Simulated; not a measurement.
# NaScO2, r2SCAN: a self-consistent calculation at fixed positions

Program: an electronic-structure code (development build), plane waves with its own PAW datasets. The cell is strained, with displaced atoms. It was generated, and needn't be a real material.

## Input

Lengths are in Å, energies in eV and positions fractional. Keys for the starting density, mixing and convergence are left out.

```yaml
crystal:
  lattice:
    - [3.25943, 0.01305, 0.067344]
    - [-1.618413, 2.742239, -0.031945]
    - [0.107825, -1.829091, 5.546303]
  atoms:
    - { symbol: Na, position: [0.509913, 0.052763, 0.522284] }
    - { symbol: Sc, position: [0.993546, 0.041731, 0.992667] }
    - { symbol: O, position: [0.255805, 0.510648, 0.780131] }
    - { symbol: O, position: [0.741842, 0.498773, 0.218748] }
kpoints:
  mp_grid: { grid: [6, 7, 3], shift: [0.0, 0.5, 0.0] }
magnetization:
  spin_polarized: false
scf:
  occupations: { method: fermi_dirac, width: 0.0142 }
  lower_state_search: "off"
hamiltonian:
  pseudopotentials: { kind: paw }
  xc: r2scan
basis:
  ecutwfc: 500
```

## Result

- Free energy: -4773.2209 eV per cell, -1193.3052 eV per atom (its zero depends on the PAW datasets)
- Energy extrapolated to zero smearing: -4773.2209 eV per cell
- Valence electrons: 32
- k-points at the start of the run: 64
- Spin: not polarised

Electrons near each atom are the smooth valence density's integral over a sphere (radii in Å: Na 1.40, Sc 1.40, O 0.95). The spheres may overlap, only waves up to 11 Å⁻¹ are summed, and the values aren't ionic charges.

| Atom | Electrons |
|---|---|
| Na 1 | 8.47 |
| Sc 2 | 9.76 |
| O 3 | 5.73 |
| O 4 | 5.67 |

Long-wave Fourier components of the smooth valence density, as the integral over the cell of the density times exp(-iG·r), in electrons:

| h k l | d, Å | Re | Im |
|---|---|---|---|
| 0 0 1 | 5.544 | 3.14 | 1.50 |
| 1 0 0 | 2.790 | -0.98 | 0.62 |
| 0 0 2 | 2.772 | 4.02 | -1.30 |
| 1 -1 0 | 2.738 | -0.63 | 0.04 |
| 0 1 -1 | 2.712 | -2.17 | -0.46 |
| 1 -1 1 | 2.676 | 3.37 | 2.44 |
| 1 0 -1 | 2.635 | 3.66 | 0.43 |
| 0 1 0 | 2.611 | 3.06 | -3.26 |
| 1 0 1 | 2.370 | 18.2 | -0.68 |
| 0 1 -2 | 2.292 | 17.2 | -2.21 |
| 1 -1 -1 | 2.281 | 17.1 | 3.75 |
| 1 -1 2 | 2.177 | -4.08 | 1.69 |
| 0 1 1 | 2.120 | -2.18 | 1.60 |
| 1 0 -2 | 2.110 | -3.27 | -1.41 |

This state isn't known to be the ground state.
